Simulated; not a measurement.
# B4Ir4, r2SCAN: a self-consistent calculation at fixed positions

Program: an electronic-structure code (development build), plane waves with its own PAW datasets. The cell is a known structure type with other elements put in, at an estimated volume. It was generated, and needn't be a real material.

## Input

Lengths are in Å, energies in eV and positions fractional. Keys for the starting density, mixing and convergence are left out.

```yaml
crystal:
  lattice:
    - [4.167459, 0.0, 0.0]
    - [0.0, 4.167459, 0.0]
    - [0.0, 0.0, 4.167459]
  atoms:
    - { symbol: B, position: [0.84, 0.84, 0.84] }
    - { symbol: B, position: [0.66, 0.16, 0.34] }
    - { symbol: B, position: [0.34, 0.66, 0.16] }
    - { symbol: B, position: [0.16, 0.34, 0.66] }
    - { symbol: Ir, position: [0.14, 0.14, 0.14] }
    - { symbol: Ir, position: [0.36, 0.86, 0.64] }
    - { symbol: Ir, position: [0.64, 0.36, 0.86] }
    - { symbol: Ir, position: [0.86, 0.64, 0.36] }
kpoints:
  mp_grid: { grid: [4, 4, 4], shift: [0.5, 0.5, 0.5] }
magnetization:
  spin_polarized: false
scf:
  occupations: { method: fermi_dirac }
  lower_state_search: "off"
hamiltonian:
  pseudopotentials: { kind: paw }
  xc: r2scan
basis:
  ecutwfc: 500
```

## Result

- Free energy: -48418.1503 eV per cell, -6052.2688 eV per atom (its zero depends on the PAW datasets)
- Energy extrapolated to zero smearing: -48418.1237 eV per cell
- Valence electrons: 80
- k-points at the start of the run: 4
- Spin: not polarised

Electrons near each atom are the smooth valence density's integral over a sphere (radii in Å: B 1.15, Ir 1.40). The spheres may overlap, only waves up to 11 Å⁻¹ are summed, and the values aren't ionic charges.

| Atom | Electrons |
|---|---|
| B 1 | 3.32 |
| B 2 | 3.32 |
| B 3 | 3.32 |
| B 4 | 3.32 |
| Ir 5 | 17.09 |
| Ir 6 | 17.09 |
| Ir 7 | 17.09 |
| Ir 8 | 17.09 |

Long-wave Fourier components of the smooth valence density, as its integral over the cell times exp(-iG·r), in electrons:

| h k l | d, Å | Re | Im |
|---|---|---|---|
| 0 1 1 | 2.947 | 0.00 | -16.9 |
| 0 1 -1 | 2.947 | 0.00 | -16.9 |
| 1 0 1 | 2.947 | 0.00 | -16.9 |
| 1 0 -1 | 2.947 | 0.00 | 16.9 |
| 1 1 0 | 2.947 | 0.00 | -16.9 |
| 1 -1 0 | 2.947 | 0.00 | -16.9 |
| 1 1 1 | 2.406 | 8.47 | 11.8 |
| 1 1 -1 | 2.406 | 8.47 | -11.8 |
| 1 -1 1 | 2.406 | 8.47 | -11.8 |
| 1 -1 -1 | 2.406 | 8.47 | 11.8 |
| 0 0 2 | 2.084 | -5.55 | 0.00 |
| 0 2 0 | 2.084 | -5.55 | 0.00 |
| 2 0 0 | 2.084 | -5.55 | 0.00 |
| 0 1 2 | 1.864 | 0.00 | -11.8 |

This state isn't known to be the ground state.
